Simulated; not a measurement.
# Ba2Gd2Pd2Se6, PBEsol: a self-consistent calculation at fixed positions

Program: an electronic-structure code (development build), plane waves with its own PAW datasets. The cell is a known structure type with other elements put in, then strained and with its atoms displaced. It was generated, and needn't be a real material.

## Input

Lengths are in Å, energies in eV and positions fractional. Keys for the starting density, mixing and convergence are left out.

```yaml
crystal:
  lattice:
    - [4.31432, 0.031401, 0.007365]
    - [2.105023, -6.873798, 0.040439]
    - [-0.01878, 0.056453, -10.649109]
  atoms:
    - { symbol: Ba, position: [0.750578, 0.487935, 0.74249] }
    - { symbol: Ba, position: [0.198966, 0.503121, 0.234391] }
    - { symbol: Gd, position: [0.978696, 0.942508, 0.998906] }
    - { symbol: Gd, position: [0.99029, 0.984348, 0.507855] }
    - { symbol: Pd, position: [0.421904, 0.067881, 0.722008] }
    - { symbol: Pd, position: [0.579459, 0.918935, 0.262684] }
    - { symbol: Se, position: [0.343475, 0.284218, 0.929153] }
    - { symbol: Se, position: [0.63834, 0.709844, 0.475161] }
    - { symbol: Se, position: [0.594554, 0.73865, 0.058033] }
    - { symbol: Se, position: [0.311808, 0.298774, 0.572995] }
    - { symbol: Se, position: [0.072303, 0.892541, 0.765162] }
    - { symbol: Se, position: [0.938199, 0.119493, 0.259116] }
kpoints:
  mp_grid: { grid: [4, 3, 2], shift: [0.5, 0.5, 0.0] }
magnetization:
  spin_polarized: false
scf:
  occupations: { method: fermi_dirac }
  lower_state_search: "off"
hamiltonian:
  pseudopotentials: { kind: paw }
  xc: pbesol
basis:
  ecutwfc: 420
```

## Result

- Free energy: -76542.1534 eV per cell, -6378.5128 eV per atom (its zero depends on the PAW datasets)
- Energy extrapolated to zero smearing: -76541.3129 eV per cell
- Valence electrons: 188
- k-points at the start of the run: 12
- Spin: not polarised

Electrons near each atom are the smooth valence density's integral over a sphere (radii in Å: Ba 1.40, Gd 1.40, Pd 1.40, Se 1.40). The spheres may overlap, only waves up to 11 Å⁻¹ are summed, and the values aren't ionic charges.

| Atom | Electrons |
|---|---|
| Ba 1 | 7.40 |
| Ba 2 | 7.33 |
| Gd 3 | 16.00 |
| Gd 4 | 15.85 |
| Pd 5 | 17.57 |
| Pd 6 | 17.32 |
| Se 7 | 14.94 |
| Se 8 | 15.01 |
| Se 9 | 15.22 |
| Se 10 | 15.23 |
| Se 11 | 15.34 |
| Se 12 | 15.13 |

Long-wave Fourier components of the smooth valence density, as its integral over the cell times exp(-iG·r), in electrons:

| h k l | d, Å | Re | Im |
|---|---|---|---|
| 0 0 1 | 10.649 | -4.09 | 6.35 |
| 0 1 0 | 6.889 | 54.3 | 7.57 |
| 0 1 -1 | 5.812 | -16.2 | 5.56 |
| 0 1 1 | 5.756 | 14.7 | 4.52 |
| 0 0 2 | 5.324 | -0.29 | -7.07 |
| 0 1 -2 | 4.235 | -16.7 | 10.4 |
| 0 1 2 | 4.191 | -14.3 | 13.4 |
| 1 0 0 | 4.134 | -4.70 | -3.37 |
| 1 1 0 | 4.099 | -13.2 | 1.06 |
| 1 0 -1 | 3.854 | -27.2 | -0.69 |
| 1 0 1 | 3.854 | 26.9 | -3.09 |
| 1 1 -1 | 3.834 | 14.4 | 7.67 |
| 1 1 1 | 3.817 | -5.27 | 4.82 |
| 0 0 3 | 3.550 | 3.10 | 11.0 |

This state isn't known to be the ground state.
